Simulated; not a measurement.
# Si7Ni2Ce3, r2SCAN: a self-consistent calculation at fixed positions

Program: an electronic-structure code (development build), plane waves with its own PAW datasets. The cell is a crystal's, with a point defect. It was generated, and needn't be a real material.

## Input

Lengths are in Å, energies in eV and positions fractional. Keys for the starting density, mixing and convergence are left out.

```yaml
crystal:
  lattice:
    - [4.015601, 0.005288, 0.017732]
    - [1.991, -12.704408, 0.008111]
    - [-0.018138, -0.000243, -4.146188]
  atoms:
    - { symbol: Si, position: [0.399109, 0.182431, 0.985837] }
    - { symbol: Si, position: [0.575611, 0.809972, 0.014464] }
    - { symbol: Si, position: [0.471336, 0.102915, 0.512296] }
    - { symbol: Si, position: [0.533404, 0.898126, 0.531586] }
    - { symbol: Si, position: [0.215887, 0.554612, 0.984286] }
    - { symbol: Si, position: [0.822776, 0.469062, 0.992794] }
    - { symbol: Ni, position: [0.08947, 0.740446, 0.970162] }
    - { symbol: Ni, position: [0.855437, 0.258538, 0.970238] }
    - { symbol: Ce, position: [0.978103, 0.997695, 0.000623] }
    - { symbol: Si, position: [0.11361, 0.808993, 0.508776] }
    - { symbol: Ce, position: [0.374265, 0.369259, 0.498547] }
    - { symbol: Ce, position: [0.663294, 0.631847, 0.461146] }
kpoints:
  mp_grid: { grid: [5, 2, 4], shift: [0.0, 0.5, 0.5] }
magnetization:
  spin_polarized: false
scf:
  occupations: { method: cold, width: 0.1617 }
  lower_state_search: standard
hamiltonian:
  pseudopotentials: { kind: paw }
  xc: r2scan
basis:
  ecutwfc: 500
```

## Result

- Free energy: -35938.0288 eV per cell, -2994.8357 eV per atom (its zero depends on the PAW datasets)
- Energy extrapolated to zero smearing: -35938.0223 eV per cell
- Valence electrons: 100
- k-points at the start of the run: 20
- Spin: not polarised

Electrons near each atom are the smooth valence density's integral over a sphere (radii in Å: Si 1.40, Ni 1.38, Ce 1.40). The spheres may overlap, only waves up to 11 Å⁻¹ are summed, and the values aren't ionic charges.

| Atom | Electrons |
|---|---|
| Si 1 | 3.88 |
| Si 2 | 3.99 |
| Si 3 | 3.49 |
| Si 4 | 3.94 |
| Si 5 | 3.83 |
| Si 6 | 3.75 |
| Ni 7 | 18.45 |
| Ni 8 | 17.78 |
| Ce 9 | 9.37 |
| Si 10 | 4.01 |
| Ce 11 | 9.28 |
| Ce 12 | 9.45 |

Long-wave Fourier components of the smooth valence density, as its integral over the cell times exp(-iG·r), in electrons:

| h k l | d, Å | Re | Im |
|---|---|---|---|
| 0 1 0 | 12.707 | -3.00 | 4.27 |
| 0 2 0 | 6.354 | -25.0 | 1.03 |
| 0 3 0 | 4.236 | 13.2 | -0.31 |
| 0 0 1 | 4.146 | 25.8 | 4.99 |
| 1 0 0 | 3.968 | 16.4 | 4.18 |
| 1 1 0 | 3.965 | 18.1 | 5.31 |
| 0 1 1 | 3.942 | 8.94 | -0.34 |
| 0 1 -1 | 3.941 | 6.56 | -2.39 |
| 1 -1 0 | 3.632 | -7.19 | -5.63 |
| 1 2 0 | 3.625 | -9.43 | -2.59 |
| 0 2 1 | 3.472 | -22.5 | -6.70 |
| 0 2 -1 | 3.472 | -19.9 | 3.41 |
| 0 4 0 | 3.177 | 21.6 | -0.76 |
| 1 -2 0 | 3.155 | -17.6 | -1.48 |

This state isn't known to be the ground state.
